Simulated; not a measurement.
# Pb2Al2Ge2, RPBE with spin-orbit coupling: a self-consistent calculation at fixed positions

Program: an electronic-structure code (development build), plane waves with its own PAW datasets. The cell is a known structure type with other elements put in, at an estimated volume. It was generated, and needn't be a real material.

## Input

Lengths are in Å, energies in eV and positions fractional. Keys for the starting density, mixing and convergence are left out.

```yaml
crystal:
  lattice:
    - [0.0, 4.289977, 0.0]
    - [4.289977, 0.0, 0.0]
    - [2.144988, 2.144988, -7.383452]
  atoms:
    - { symbol: Pb, position: [0.5829, 0.5829, 0.8342] }
    - { symbol: Pb, position: [0.3329, 0.8329, 0.3342] }
    - { symbol: Al, position: [0.1686, 0.1686, 0.6628] }
    - { symbol: Al, position: [0.9186, 0.4186, 0.1628] }
    - { symbol: Ge, position: [0.0, 0.0, 0.0] }
    - { symbol: Ge, position: [0.75, 0.25, 0.5] }
kpoints:
  mp_grid: { grid: [5, 5, 3], shift: [0.0, 0.0, 0.5] }
magnetization:
  noncollinear: true
  spin_orbit: true
scf:
  occupations: { method: fermi_dirac }
hamiltonian:
  pseudopotentials: { kind: paw_fr }
  xc: rpbe
basis:
  ecutwfc: 420
```

## Result

- Free energy: -33601.6647 eV per cell, -5600.2774 eV per atom (its zero depends on the PAW datasets)
- Energy extrapolated to zero smearing: -33601.6369 eV per cell
- Valence electrons: 62
- k-points at the start of the run: 24
- Spin: spinor wavefunctions, with every site's spin moment under 0.01 μB

Electrons near each atom are the smooth valence density's integral over a sphere (radii in Å: Pb 1.40, Al 1.40, Ge 1.40). The spheres may overlap, only waves up to 11 Å⁻¹ are summed, and the values aren't ionic charges.

| Atom | Electrons |
|---|---|
| Pb 1 | 11.99 |
| Pb 2 | 11.99 |
| Al 3 | 2.16 |
| Al 4 | 2.16 |
| Ge 5 | 13.05 |
| Ge 6 | 13.05 |

Long-wave Fourier components of the smooth valence density, as its integral over the cell times exp(-iG·r), in electrons:

| h k l | d, Å | Re | Im |
|---|---|---|---|
| 0 1 0 | 4.120 | 7.21 | 0.33 |
| 0 1 1 | 4.120 | 7.21 | -0.34 |
| 1 0 0 | 4.120 | -0.33 | 7.21 |
| 1 0 1 | 4.120 | -0.34 | -7.21 |
| 0 0 2 | 3.692 | 11.9 | 14.0 |
| 0 1 2 | 3.234 | 1.29 | -17.5 |
| 0 1 -1 | 3.234 | 1.30 | 17.5 |
| 1 0 2 | 3.234 | 17.5 | 1.29 |
| 1 0 -1 | 3.234 | 17.5 | -1.30 |
| 1 1 0 | 2.806 | 25.2 | -12.6 |
| 1 1 2 | 2.806 | 25.2 | 12.6 |
| 1 -1 1 | 2.806 | 25.2 | 12.6 |
| 1 -1 -1 | 2.806 | 25.2 | -12.6 |
| 0 1 -2 | 2.433 | 16.4 | -10.4 |

This state isn't known to be the ground state.
